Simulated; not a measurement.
# Te4Cd2, a composed functional: a self-consistent calculation at fixed positions

Program: an electronic-structure code (development build), plane waves with its own PAW datasets. The cell is a known structure type with other elements put in, at an estimated volume. It was generated, and needn't be a real material.

## Input

Lengths are in Å, energies in eV and positions fractional. Keys for the starting density, mixing and convergence are left out.

```yaml
crystal:
  lattice:
    - [4.266095, 0.0, 0.0]
    - [0.0, 4.266095, 0.0]
    - [0.0, 0.0, 8.716541]
  atoms:
    - { symbol: Te, position: [0.0, 0.0, 0.0] }
    - { symbol: Te, position: [0.5, 0.5, 0.0] }
    - { symbol: Te, position: [0.5, 0.0, 0.63] }
    - { symbol: Te, position: [0.0, 0.5, 0.37] }
    - { symbol: Cd, position: [0.5, 0.0, 0.27] }
    - { symbol: Cd, position: [0.0, 0.5, 0.73] }
kpoints:
  mp_grid: { grid: [4, 4, 2], shift: [0.5, 0.5, 0.0] }
magnetization:
  spin_polarized: false
scf:
  occupations: { method: fermi_dirac }
  lower_state_search: "off"
hamiltonian:
  pseudopotentials: { kind: paw }
  xc: { exchange: pbe, correlation: lyp }
basis:
  ecutwfc: 420
```

## Result

- Free energy: -44404.0431 eV per cell, -7400.6739 eV per atom (its zero depends on the PAW datasets)
- Energy extrapolated to zero smearing: -44403.9339 eV per cell
- Valence electrons: 104
- k-points at the start of the run: 6
- Spin: not polarised

Electrons near each atom are the smooth valence density's integral over a sphere (radii in Å: Te 1.40, Cd 1.40). The spheres may overlap, only waves up to 11 Å⁻¹ are summed, and the values aren't ionic charges.

| Atom | Electrons |
|---|---|
| Te 1 | 14.13 |
| Te 2 | 14.13 |
| Te 3 | 14.06 |
| Te 4 | 14.06 |
| Cd 5 | 18.64 |
| Cd 6 | 18.64 |

Long-wave Fourier components of the smooth valence density, as its integral over the cell times exp(-iG·r), in electrons:

| h k l | d, Å | Re | Im |
|---|---|---|---|
| 0 0 1 | 8.716 | 4.49 | 0.00 |
| 0 0 2 | 4.358 | -8.96 | 0.00 |
| 0 1 1 | 3.832 | 0.00 | -14.1 |
| 0 1 -1 | 3.832 | 0.00 | 14.1 |
| 1 0 1 | 3.832 | 0.00 | 14.1 |
| 1 0 -1 | 3.832 | 0.00 | -14.1 |
| 0 1 2 | 3.049 | 0.00 | -12.3 |
| 0 1 -2 | 3.049 | 0.00 | 12.3 |
| 1 0 2 | 3.049 | 0.00 | 12.3 |
| 1 0 -2 | 3.049 | 0.00 | -12.3 |
| 1 1 0 | 3.017 | -26.8 | 0.00 |
| 1 -1 0 | 3.017 | -26.8 | 0.00 |
| 0 0 3 | 2.905 | 41.9 | 0.00 |
| 1 1 1 | 2.851 | 33.5 | 0.00 |

This state isn't known to be the ground state.
